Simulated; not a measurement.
# S8SbSc6, a composed functional: a self-consistent calculation at fixed positions

Program: an electronic-structure code (development build), plane waves with its own PAW datasets. The cell is disordered. It was generated, and needn't be a real material.

## Input

Lengths are in Å, energies in eV and positions fractional. Keys for the starting density, mixing and convergence are left out.

```yaml
crystal:
  lattice:
    - [6.512624, 2.068276, 2.125331]
    - [-0.001086, 7.654625, -1.02237]
    - [1.507052, -0.105422, 6.959197]
  atoms:
    - { symbol: S, position: [0.366123, 0.990313, 0.967691] }
    - { symbol: S, position: [0.693689, 0.005503, 0.628881] }
    - { symbol: S, position: [0.571896, 0.774194, 0.182163] }
    - { symbol: S, position: [0.770323, 0.730186, 0.768333] }
    - { symbol: S, position: [0.961582, 0.113147, 0.229109] }
    - { symbol: S, position: [0.05108, 0.123618, 0.513346] }
    - { symbol: S, position: [0.056835, 0.426499, 0.634467] }
    - { symbol: S, position: [0.872022, 0.503309, 0.436939] }
    - { symbol: Sb, position: [0.351421, 0.967719, 0.606308] }
    - { symbol: Sc, position: [0.688739, 0.07436, 0.040994] }
    - { symbol: Sc, position: [0.498989, 0.448887, 0.437647] }
    - { symbol: Sc, position: [0.612374, 0.397245, 0.817104] }
    - { symbol: Sc, position: [0.132918, 0.341657, 0.968004] }
    - { symbol: Sc, position: [0.140311, 0.737689, 0.374866] }
    - { symbol: Sc, position: [0.14146, 0.750849, 0.925686] }
kpoints:
  mp_grid: { grid: [3, 3, 3], shift: [0.0, 0.0, 0.0] }
magnetization:
  spin_polarized: false
scf:
  occupations: { method: fermi_dirac }
  lower_state_search: "off"
hamiltonian:
  pseudopotentials: { kind: paw }
  xc: { exchange: r2scan, correlation: pbe }
basis:
  ecutwfc: 500
```

## Result

- Free energy: -26591.6887 eV per cell, -1772.7792 eV per atom (its zero depends on the PAW datasets)
- Energy extrapolated to zero smearing: -26591.5096 eV per cell
- Valence electrons: 129
- k-points at the start of the run: 14
- Spin: not polarised

Electrons near each atom are the smooth valence density's integral over a sphere (radii in Å: S 1.32, Sb 1.40, Sc 1.40). The spheres may overlap, only waves up to 11 Å⁻¹ are summed, and the values aren't ionic charges.

| Atom | Electrons |
|---|---|
| S 1 | 5.44 |
| S 2 | 5.39 |
| S 3 | 5.33 |
| S 4 | 5.42 |
| S 5 | 5.36 |
| S 6 | 5.44 |
| S 7 | 5.41 |
| S 8 | 5.45 |
| Sb 9 | 13.12 |
| Sc 10 | 9.34 |
| Sc 11 | 9.30 |
| Sc 12 | 9.30 |
| Sc 13 | 9.32 |
| Sc 14 | 9.33 |
| Sc 15 | 9.36 |

Long-wave Fourier components of the smooth valence density, as its integral over the cell times exp(-iG·r), in electrons:

| h k l | d, Å | Re | Im |
|---|---|---|---|
| 0 1 0 | 7.119 | 7.09 | 1.82 |
| 1 0 1 | 6.126 | 2.55 | -1.55 |
| 0 0 1 | 5.948 | -3.12 | 12.1 |
| 1 0 0 | 5.853 | -0.90 | -7.62 |
| 1 1 0 | 5.637 | 4.12 | -2.92 |
| 0 1 -1 | 5.469 | 1.03 | -4.49 |
| 1 1 1 | 4.795 | -0.67 | 1.46 |
| 1 -1 1 | 4.505 | 7.66 | 7.51 |
| 0 1 1 | 3.998 | 6.66 | -3.49 |
| 1 -1 0 | 3.881 | -13.6 | -5.39 |
| 1 2 0 | 3.696 | -11.7 | -2.81 |
| 1 1 -1 | 3.628 | -8.17 | 19.2 |
| 0 2 -1 | 3.579 | -3.25 | -8.49 |
| 0 2 0 | 3.559 | 10.3 | 11.2 |

This state isn't known to be the ground state.
